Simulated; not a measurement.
# CdAl2Br2, RPBE +U with spin-orbit coupling: a self-consistent calculation at fixed positions

Program: an electronic-structure code (development build), plane waves with its own PAW datasets. The cell is a known structure type with other elements put in, at an estimated volume. It was generated, and needn't be a real material.

## Input

Lengths are in Å, energies in eV and positions fractional. Keys for the starting density, mixing and convergence are left out.

```yaml
crystal:
  lattice:
    - [-4.324186, 0.0, 0.0]
    - [0.0, -4.476003, 4.476003]
    - [0.0, 4.476003, 4.476003]
  atoms:
    - { symbol: Cd, position: [0.0, 0.0, 0.0] }
    - { symbol: Al, position: [0.0, 0.75, 0.25] }
    - { symbol: Al, position: [0.0, 0.25, 0.75] }
    - { symbol: Br, position: [0.5, 0.233, 0.233] }
    - { symbol: Br, position: [0.5, 0.767, 0.767] }
kpoints:
  mp_grid: { grid: [4, 3, 3], shift: [0.5, 0.0, 0.0] }
magnetization:
  noncollinear: true
  spin_orbit: true
scf:
  occupations: { method: fermi_dirac }
hamiltonian:
  pseudopotentials: { kind: paw_fr }
  xc: rpbe
  hubbard:
    projectors: all-electron-ortho-atomic
    sites: [{ species: Cd, l: d, u: 3.5, j: 0.56 }]
    double_counting: amf
basis:
  ecutwfc: 420
```

## Result

- Free energy: -14922.6870 eV per cell, -2984.5374 eV per atom (its zero depends on the PAW datasets)
- Energy extrapolated to zero smearing: -14922.6428 eV per cell
- Valence electrons: 40
- k-points at the start of the run: 8
- Spin: spinor wavefunctions, with every site's spin moment under 0.01 μB

Electrons near each atom are the smooth valence density's integral over a sphere (radii in Å: Cd 1.40, Al 1.40, Br 1.40). The spheres may overlap, only waves up to 11 Å⁻¹ are summed, and the values aren't ionic charges.

| Atom | Electrons |
|---|---|
| Cd 1 | 19.07 |
| Al 2 | 1.81 |
| Al 3 | 1.81 |
| Br 4 | 6.00 |
| Br 5 | 6.00 |

Eigenvalues of the Hubbard occupation matrices (spin and orbital together):

- Cd 1 4d: 0.99 0.99 0.99 0.99 0.99 0.99 1.00 1.00 1.00 1.00

Long-wave Fourier components of the smooth valence density, as its integral over the cell times exp(-iG·r), in electrons:

| h k l | d, Å | Re | Im |
|---|---|---|---|
| 0 0 1 | 6.330 | 19.2 | 0.00 |
| 0 1 0 | 6.330 | 19.2 | 0.00 |
| 0 1 1 | 4.476 | 9.66 | 0.00 |
| 0 1 -1 | 4.476 | 23.7 | 0.00 |
| 1 0 0 | 4.324 | 9.35 | 0.00 |
| 1 0 1 | 3.571 | 14.1 | 0.00 |
| 1 0 -1 | 3.571 | 14.1 | 0.00 |
| 1 1 0 | 3.571 | 14.1 | 0.00 |
| 1 -1 0 | 3.571 | 14.1 | 0.00 |
| 0 0 2 | 3.165 | 6.79 | 0.00 |
| 0 2 0 | 3.165 | 6.79 | 0.00 |
| 1 1 1 | 3.110 | 21.0 | 0.00 |
| 1 1 -1 | 3.110 | 6.75 | 0.00 |
| 1 -1 1 | 3.110 | 6.75 | 0.00 |

This state isn't known to be the ground state.
